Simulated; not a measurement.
# S4Na6Au2, r2SCAN: a self-consistent calculation at fixed positions

Program: an electronic-structure code (development build), plane waves with its own PAW datasets. The cell is strained, with displaced atoms. It was generated, and needn't be a real material.

## Input

Lengths are in Å, energies in eV and positions fractional. Keys for the starting density, mixing and convergence are left out.

```yaml
crystal:
  lattice:
    - [3.810092, 2.314521, 5.791345]
    - [-3.890601, 2.31017, 5.848284]
    - [-0.044022, -4.587411, 5.805052]
  atoms:
    - { symbol: S, position: [0.147652, 0.133471, 0.142746] }
    - { symbol: S, position: [0.359709, 0.373475, 0.358245] }
    - { symbol: S, position: [0.828387, 0.878557, 0.854821] }
    - { symbol: S, position: [0.647134, 0.632282, 0.629584] }
    - { symbol: Na, position: [0.986864, 0.520963, 0.246341] }
    - { symbol: Na, position: [0.246151, 0.980475, 0.513609] }
    - { symbol: Na, position: [0.530839, 0.262216, 0.960024] }
    - { symbol: Na, position: [0.031278, 0.48596, 0.73019] }
    - { symbol: Na, position: [0.734604, 0.037411, 0.468495] }
    - { symbol: Na, position: [0.466523, 0.766973, 0.016041] }
    - { symbol: Au, position: [0.017529, 0.013928, 0.976915] }
    - { symbol: Au, position: [0.480709, 0.497863, 0.50578] }
kpoints:
  mp_grid: { grid: [3, 3, 3], shift: [0.0, 0.0, 0.0] }
magnetization:
  spin_polarized: false
scf:
  occupations: { method: gaussian, width: 0.0836 }
  lower_state_search: "off"
hamiltonian:
  pseudopotentials: { kind: paw }
  xc: r2scan
basis:
  ecutwfc: 500
```

## Result

- Free energy: -38893.7403 eV per cell, -3241.1450 eV per atom (its zero depends on the PAW datasets)
- Energy extrapolated to zero smearing: -38893.7403 eV per cell
- Valence electrons: 116
- k-points at the start of the run: 14
- Spin: not polarised

Electrons near each atom are the smooth valence density's integral over a sphere (radii in Å: S 1.32, Na 1.40, Au 1.40). The spheres may overlap, only waves up to 11 Å⁻¹ are summed, and the values aren't ionic charges.

| Atom | Electrons |
|---|---|
| S 1 | 5.30 |
| S 2 | 5.39 |
| S 3 | 5.23 |
| S 4 | 5.27 |
| Na 5 | 8.21 |
| Na 6 | 8.21 |
| Na 7 | 8.22 |
| Na 8 | 8.23 |
| Na 9 | 8.22 |
| Na 10 | 8.24 |
| Au 11 | 17.79 |
| Au 12 | 17.92 |

Long-wave Fourier components of the smooth valence density, as the integral over the cell of the density times exp(-iG·r), in electrons:

| h k l | d, Å | Re | Im |
|---|---|---|---|
| 0 0 1 | 6.407 | -1.51 | 3.15 |
| 0 1 0 | 6.303 | 0.10 | -2.39 |
| 1 0 0 | 6.255 | -1.28 | -4.39 |
| 1 1 1 | 5.814 | -0.13 | -2.92 |
| 1 1 0 | 5.423 | 17.8 | -0.03 |
| 0 1 1 | 5.354 | 19.9 | 0.66 |
| 1 0 1 | 5.286 | 15.7 | 0.68 |
| 1 0 -1 | 3.951 | 25.3 | -0.03 |
| 0 1 -1 | 3.947 | 26.4 | -1.31 |
| 1 -1 0 | 3.850 | 22.4 | 1.81 |
| 1 2 1 | 3.683 | 23.1 | -1.68 |
| 1 1 2 | 3.679 | 23.7 | 2.11 |
| 2 1 1 | 3.642 | 23.3 | 1.99 |
| 1 1 -1 | 3.387 | 1.38 | -6.88 |

This state isn't known to be the ground state.
